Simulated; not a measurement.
# Au2Br, PBE: a self-consistent calculation at fixed positions

Program: an electronic-structure code (development build), plane waves with its own PAW datasets. The cell is a known structure type with other elements put in, then strained and with its atoms displaced. It was generated, and needn't be a real material.

## Input

Lengths are in Å, energies in eV and positions fractional. Keys for the starting density, mixing and convergence are left out.

```yaml
crystal:
  lattice:
    - [0.044262, 4.439312, 0.042662]
    - [4.270466, 0.044262, -0.036416]
    - [2.19979, 2.192085, -5.030939]
  atoms:
    - { symbol: Au, position: [0.702944, 0.247122, 0.5081] }
    - { symbol: Au, position: [0.272048, 0.762384, 0.518203] }
    - { symbol: Br, position: [0.996581, 0.059633, 0.93396] }
kpoints:
  mp_grid: { grid: [5, 5, 4], shift: [0.0, 0.5, 0.5] }
magnetization:
  spin_polarized: false
scf:
  occupations: { method: fermi_dirac }
  lower_state_search: "off"
hamiltonian:
  pseudopotentials: { kind: paw }
  xc: pbe
basis:
  ecutwfc: 420
```

## Result

- Free energy: -29080.2118 eV per cell, -9693.4039 eV per atom (its zero depends on the PAW datasets)
- Energy extrapolated to zero smearing: -29080.1911 eV per cell
- Valence electrons: 45
- k-points at the start of the run: 50
- Spin: not polarised

Electrons near each atom are the smooth valence density's integral over a sphere (radii in Å: Au 1.40, Br 1.40). The spheres may overlap, only waves up to 11 Å⁻¹ are summed, and the values aren't ionic charges.

| Atom | Electrons |
|---|---|
| Au 1 | 17.56 |
| Au 2 | 17.56 |
| Br 3 | 5.86 |

Long-wave Fourier components of the smooth valence density, as its integral over the cell times exp(-iG·r), in electrons:

| h k l | d, Å | Re | Im |
|---|---|---|---|
| 0 0 1 | 5.033 | -26.7 | 4.64 |
| 1 0 0 | 4.091 | -1.99 | -0.39 |
| 1 0 1 | 4.032 | 10.9 | 1.75 |
| 0 1 1 | 3.955 | 1.86 | 0.42 |
| 0 1 0 | 3.906 | 5.15 | -1.54 |
| 1 1 1 | 3.109 | -20.1 | 0.96 |
| 1 -1 0 | 3.046 | -20.6 | -1.43 |
| 1 0 -1 | 2.702 | 5.99 | -0.25 |
| 0 1 2 | 2.660 | 4.23 | 0.51 |
| 1 0 2 | 2.651 | -4.39 | 2.13 |
| 1 1 0 | 2.647 | 22.0 | 0.25 |
| 1 1 2 | 2.643 | 21.3 | -1.32 |
| 1 -1 -1 | 2.636 | 22.2 | 3.86 |
| 0 1 -1 | 2.616 | 1.11 | -1.51 |

This state isn't known to be the ground state.
